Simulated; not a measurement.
# Ru4Lu2, PBEsol: a self-consistent calculation at fixed positions

Program: an electronic-structure code (development build), plane waves with its own PAW datasets. The cell is a known structure type with other elements put in, at an estimated volume. It was generated, and needn't be a real material.

## Input

Lengths are in Å, energies in eV and positions fractional. Keys for the starting density, mixing and convergence are left out.

```yaml
crystal:
  lattice:
    - [0.0, 3.6843637, 3.6843637]
    - [3.6843637, 0.0, 3.6843637]
    - [3.6843637, 3.6843637, 0.0]
  atoms:
    - { symbol: Ru, position: [0.625, 0.625, 0.625] }
    - { symbol: Ru, position: [0.125, 0.625, 0.625] }
    - { symbol: Ru, position: [0.625, 0.625, 0.125] }
    - { symbol: Ru, position: [0.625, 0.125, 0.625] }
    - { symbol: Lu, position: [0.0, 0.0, 0.0] }
    - { symbol: Lu, position: [0.25, 0.25, 0.25] }
kpoints:
  mp_grid: { grid: [4, 4, 4], shift: [0.0, 0.0, 0.0] }
magnetization:
  spin_polarized: false
scf:
  occupations: { method: fermi_dirac, width: 0.0646 }
  lower_state_search: "off"
hamiltonian:
  pseudopotentials: { kind: paw }
  xc: pbesol
basis:
  ecutwfc: 420
```

## Result

- Free energy: -52490.7135 eV per cell, -8748.4522 eV per atom (its zero depends on the PAW datasets)
- Energy extrapolated to zero smearing: -52490.6564 eV per cell
- Valence electrons: 114
- k-points at the start of the run: 8
- Spin: not polarised

Electrons near each atom are the smooth valence density's integral over a sphere (radii in Å: Ru 1.40, Lu 1.40). The spheres may overlap, only waves up to 11 Å⁻¹ are summed, and the values aren't ionic charges.

| Atom | Electrons |
|---|---|
| Ru 1 | 15.40 |
| Ru 2 | 15.40 |
| Ru 3 | 15.40 |
| Ru 4 | 15.40 |
| Lu 5 | 23.06 |
| Lu 6 | 23.06 |

Long-wave Fourier components of the smooth valence density, as the integral over the cell of the density times exp(-iG·r), in electrons:

| h k l | d, Å | Re | Im |
|---|---|---|---|
| 0 0 1 | 4.254 | 2.92 | -2.92 |
| 0 1 0 | 4.254 | 2.92 | -2.92 |
| 1 0 0 | 4.254 | 2.92 | -2.92 |
| 1 1 1 | 4.254 | 2.92 | 2.92 |
| 0 1 -1 | 2.605 | 31.3 | 0.00 |
| 1 0 -1 | 2.605 | 31.3 | 0.00 |
| 1 1 2 | 2.605 | 31.3 | 0.00 |
| 1 -1 0 | 2.605 | 31.3 | 0.00 |
| 1 2 1 | 2.605 | 31.3 | 0.00 |
| 2 1 1 | 2.605 | 31.3 | 0.00 |
| 0 1 2 | 2.222 | 23.5 | 23.5 |
| 0 2 1 | 2.222 | 23.5 | 23.5 |
| 1 0 2 | 2.222 | 23.5 | 23.5 |
| 1 1 -1 | 2.222 | 23.5 | -23.5 |

This state isn't known to be the ground state.
